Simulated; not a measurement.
# C2Y4, a composed functional: a self-consistent calculation at fixed positions

Program: an electronic-structure code (development build), plane waves with its own PAW datasets. The cell is a known structure type with other elements put in, at an estimated volume, with no exact symmetry. It was generated, and needn't be a real material.

## Input

Lengths are in Å, energies in eV and positions fractional. Keys for the starting density, mixing and convergence are left out.

```yaml
crystal:
  lattice:
    - [5.57383895, 3.1379574, -0.12413625]
    - [-1.86860227, 3.15641458, 0.04764698]
    - [-0.13655922, -2.09223374, 6.10763679]
  atoms:
    - { symbol: C, position: [0.990953, 0.976495, 0.013494] }
    - { symbol: C, position: [0.486252, 0.501842, 0.978903] }
    - { symbol: "Y", position: [0.152887, 0.390341, 0.759287] }
    - { symbol: "Y", position: [0.633023, 0.891796, 0.783978] }
    - { symbol: "Y", position: [0.376566, 0.117963, 0.238812] }
    - { symbol: "Y", position: [0.878837, 0.579961, 0.220859] }
kpoints:
  mp_grid: { grid: [3, 5, 3], shift: [0.5, 0.5, 0.0] }
magnetization:
  spin_polarized: false
scf:
  occupations: { method: fermi_dirac }
  lower_state_search: "off"
hamiltonian:
  pseudopotentials: { kind: paw }
  xc: { exchange: r2scan, correlation: pbesol }
basis:
  ecutwfc: 500
```

## Result

- Free energy: -15973.8111 eV per cell, -2662.3019 eV per atom (its zero depends on the PAW datasets)
- Energy extrapolated to zero smearing: -15973.7728 eV per cell
- Valence electrons: 52
- k-points at the start of the run: 23
- Spin: not polarised

Electrons near each atom are the smooth valence density's integral over a sphere (radii in Å: C 1.06, Y 1.40). The spheres may overlap, only waves up to 11 Å⁻¹ are summed, and the values aren't ionic charges.

| Atom | Electrons |
|---|---|
| C 1 | 3.67 |
| C 2 | 3.73 |
| Y 3 | 8.86 |
| Y 4 | 8.89 |
| Y 5 | 8.77 |
| Y 6 | 8.87 |

Long-wave Fourier components of the smooth valence density, as its integral over the cell times exp(-iG·r), in electrons:

| h k l | d, Å | Re | Im |
|---|---|---|---|
| 1 0 0 | 6.256 | -0.77 | -0.88 |
| 0 0 1 | 6.106 | 12.0 | 0.15 |
| 1 0 -1 | 4.911 | -0.81 | 2.84 |
| 1 0 1 | 3.975 | 0.42 | -0.17 |
| 0 1 0 | 3.536 | -0.87 | -0.68 |
| 0 1 -1 | 3.487 | 1.08 | 1.20 |
| 1 -1 0 | 3.184 | 3.41 | 0.32 |
| 2 0 0 | 3.128 | 3.03 | 1.15 |
| 1 1 -1 | 3.105 | 6.02 | 0.53 |
| 2 0 -1 | 3.054 | -15.6 | 3.29 |
| 0 0 2 | 3.053 | -15.0 | 0.43 |
| 1 0 -2 | 3.001 | 0.64 | 3.98 |
| 1 -1 1 | 2.990 | -15.7 | 2.24 |
| 1 1 0 | 2.983 | -15.3 | 1.40 |

This state isn't known to be the ground state.
